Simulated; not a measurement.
# PtIr, PBEsol with spin-orbit coupling: a self-consistent calculation at fixed positions

Program: an electronic-structure code (development build), plane waves with its own PAW datasets. The cell is a known structure type with other elements put in, at an estimated volume. It was generated, and needn't be a real material.

## Input

Lengths are in Å, energies in eV and positions fractional. Keys for the starting density, mixing and convergence are left out.

```yaml
crystal:
  lattice:
    - [0.0, 2.29791779, 2.29791779]
    - [2.29791779, 0.0, 2.29791779]
    - [2.29791779, 2.29791779, 0.0]
  atoms:
    - { symbol: Pt, position: [0.0, 0.0, 0.0] }
    - { symbol: Ir, position: [0.5, 0.5, 0.5], spin: 1, spin_axis: [0.70711, 0.70711, 0.0] }
kpoints:
  mp_grid: { grid: [7, 7, 7], shift: [0.0, 0.0, 0.0] }
magnetization:
  noncollinear: true
  spin_orbit: true
scf:
  occupations: { method: gaussian, width: 0.0919 }
hamiltonian:
  pseudopotentials: { kind: paw_fr }
  xc: pbesol
basis:
  ecutwfc: 420
```

## Result

- Free energy: -24242.2429 eV per cell, -12121.1215 eV per atom (its zero depends on the PAW datasets)
- Energy extrapolated to zero smearing: -24242.2368 eV per cell
- Valence electrons: 35
- k-points at the start of the run: 64
- Spin: spinor wavefunctions, with every site's spin moment under 0.01 μB

Electrons near each atom are the smooth valence density's integral over a sphere (radii in Å: Pt 1.40, Ir 1.40). The spheres may overlap, only waves up to 11 Å⁻¹ are summed, and the values aren't ionic charges.

| Atom | Electrons |
|---|---|
| Pt 1 | 18.58 |
| Ir 2 | 17.48 |

Long-wave Fourier components of the smooth valence density, as its integral over the cell times exp(-iG·r), in electrons:

| h k l | d, Å | Re | Im |
|---|---|---|---|
| 0 0 1 | 2.653 | 0.81 | 0.00 |
| 0 1 0 | 2.653 | 0.81 | 0.00 |
| 1 0 0 | 2.653 | 0.81 | 0.00 |
| 1 1 1 | 2.653 | 0.81 | 0.00 |
| 0 1 1 | 2.298 | 15.1 | 0.00 |
| 1 0 1 | 2.298 | 15.1 | 0.00 |
| 1 1 0 | 2.298 | 15.1 | 0.00 |
| 0 1 -1 | 1.625 | 7.73 | 0.00 |
| 1 0 -1 | 1.625 | 7.73 | 0.00 |
| 1 1 2 | 1.625 | 7.73 | 0.00 |
| 1 2 1 | 1.625 | 7.73 | 0.00 |
| 1 -1 0 | 1.625 | 7.73 | 0.00 |
| 2 1 1 | 1.625 | 7.73 | 0.00 |
| 0 1 2 | 1.386 | 0.38 | 0.00 |

This state isn't known to be the ground state.
